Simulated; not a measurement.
# O6Ca2Pt2, PBE: a self-consistent calculation at fixed positions

Program: an electronic-structure code (development build), plane waves with its own PAW datasets. The cell matches entry 4343862 of the Crystallography Open Database, at 0.994 times its volume per atom.

## Input

Lengths are in Å, energies in eV and positions fractional. Keys for the starting density, mixing and convergence are left out.

```yaml
crystal:
  lattice:
    - [3.117346, 0.0, 0.0]
    - [1.558673, -4.946711, 0.0]
    - [0.0, 0.0, -7.332131]
  atoms:
    - { symbol: O, position: [0.916, 0.168, 0.75] }
    - { symbol: O, position: [0.084, 0.832, 0.25] }
    - { symbol: Ca, position: [0.2508, 0.4984, 0.75] }
    - { symbol: Ca, position: [0.7492, 0.5016, 0.25] }
    - { symbol: O, position: [0.6245, 0.751, 0.9553] }
    - { symbol: O, position: [0.3755, 0.249, 0.4553] }
    - { symbol: O, position: [0.3755, 0.249, 0.0447] }
    - { symbol: O, position: [0.6245, 0.751, 0.5447] }
    - { symbol: Pt, position: [0.0, 0.0, 0.0] }
    - { symbol: Pt, position: [0.0, 0.0, 0.5] }
kpoints:
  mp_grid: { grid: [6, 4, 3], shift: [0.0, 0.5, 0.5] }
magnetization:
  spin_polarized: false
scf:
  occupations: { method: methfessel_paxton, width: 0.0181 }
  lower_state_search: "off"
hamiltonian:
  pseudopotentials: { kind: paw }
  xc: pbe
basis:
  ecutwfc: 420
```

## Result

- Free energy: -32085.1258 eV per cell, -3208.5126 eV per atom (its zero depends on the PAW datasets)
- Energy extrapolated to zero smearing: -32085.1258 eV per cell
- Valence electrons: 92
- k-points at the start of the run: 24
- Spin: not polarised

Electrons near each atom are the smooth valence density's integral over a sphere (radii in Å: O 0.95, Ca 1.40, Pt 1.40). The spheres may overlap, only waves up to 11 Å⁻¹ are summed, and the values aren't ionic charges.

| Atom | Electrons |
|---|---|
| O 1 | 5.74 |
| O 2 | 5.74 |
| Ca 3 | 8.68 |
| Ca 4 | 8.68 |
| O 5 | 5.71 |
| O 6 | 5.71 |
| O 7 | 5.71 |
| O 8 | 5.71 |
| Pt 9 | 17.55 |
| Pt 10 | 17.55 |

Long-wave Fourier components of the smooth valence density, as its integral over the cell times exp(-iG·r), in electrons:

| h k l | d, Å | Re | Im |
|---|---|---|---|
| 0 1 0 | 4.947 | 19.1 | 0.00 |
| 0 1 1 | 4.101 | 3.46 | 0.00 |
| 0 1 -1 | 4.101 | -3.46 | 0.00 |
| 0 0 2 | 3.666 | 18.4 | 0.00 |
| 1 0 0 | 2.973 | 16.1 | 0.00 |
| 1 1 0 | 2.973 | 16.1 | 0.00 |
| 0 1 2 | 2.945 | 27.7 | 0.00 |
| 0 1 -2 | 2.945 | 27.7 | 0.00 |
| 1 0 1 | 2.755 | 2.95 | 0.00 |
| 1 0 -1 | 2.755 | -2.95 | 0.00 |
| 1 1 1 | 2.755 | -2.95 | 0.00 |
| 1 1 -1 | 2.755 | 2.95 | 0.00 |
| 0 2 0 | 2.473 | 7.33 | 0.00 |
| 0 2 1 | 2.344 | 5.95 | 0.00 |

This state isn't known to be the ground state.
